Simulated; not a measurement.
# TlF4Al, PBE: a self-consistent calculation at fixed positions

Program: an electronic-structure code (development build), plane waves with its own PAW datasets. The cell is a crystal's, with a point defect. It was generated, and needn't be a real material.

## Input

Lengths are in Å, energies in eV and positions fractional. Keys for the starting density, mixing and convergence are left out.

```yaml
crystal:
  lattice:
    - [3.676456, 0.025932, -0.002932]
    - [0.025932, 3.703705, -0.03061]
    - [-0.005154, -0.053799, 6.483407]
  atoms:
    - { symbol: Tl, position: [0.511036, 0.494115, 0.527602] }
    - { symbol: F, position: [0.966329, 0.974943, 0.989444] }
    - { symbol: F, position: [0.527075, 0.019049, 0.004331] }
    - { symbol: F, position: [0.011383, 0.5016, 0.014553] }
    - { symbol: Al, position: [0.953554, 0.987847, 0.264095] }
    - { symbol: F, position: [0.015086, 0.020824, 0.724579] }
kpoints:
  mp_grid: { grid: [5, 5, 3], shift: [0.5, 0.5, 0.0] }
magnetization:
  spin_polarized: false
scf:
  occupations: { method: gaussian, width: 0.0172 }
  lower_state_search: "off"
hamiltonian:
  pseudopotentials: { kind: paw }
  xc: pbe
basis:
  ecutwfc: 420
```

## Result

- Free energy: -15205.1571 eV per cell, -2534.1929 eV per atom (its zero depends on the PAW datasets)
- Energy extrapolated to zero smearing: -15205.1568 eV per cell
- Valence electrons: 44
- k-points at the start of the run: 38
- Spin: not polarised

Electrons near each atom are the smooth valence density's integral over a sphere (radii in Å: Tl 1.40, F 0.96, Al 1.40). The spheres may overlap, only waves up to 11 Å⁻¹ are summed, and the values aren't ionic charges.

| Atom | Electrons |
|---|---|
| Tl 1 | 11.13 |
| F 2 | 6.71 |
| F 3 | 6.61 |
| F 4 | 6.57 |
| Al 5 | 2.24 |
| F 6 | 6.61 |

Long-wave Fourier components of the smooth valence density, as its integral over the cell times exp(-iG·r), in electrons:

| h k l | d, Å | Re | Im |
|---|---|---|---|
| 0 0 1 | 6.483 | 7.79 | 6.25 |
| 0 1 0 | 3.703 | 4.16 | -0.78 |
| 1 0 0 | 3.676 | 4.24 | 1.99 |
| 0 0 2 | 3.241 | 17.8 | -4.73 |
| 0 1 -1 | 3.239 | 10.8 | -3.88 |
| 1 0 -1 | 3.200 | 11.0 | -2.63 |
| 1 0 1 | 3.196 | 12.1 | 5.02 |
| 0 1 1 | 3.193 | 12.2 | 5.11 |
| 1 1 0 | 2.627 | 5.82 | 2.33 |
| 1 -1 0 | 2.591 | 5.90 | 0.41 |
| 0 1 -2 | 2.459 | -4.78 | -0.84 |
| 1 1 -1 | 2.446 | -12.1 | -2.49 |
| 1 0 -2 | 2.433 | -4.99 | 1.98 |
| 1 0 2 | 2.430 | -5.35 | 2.36 |

This state isn't known to be the ground state.
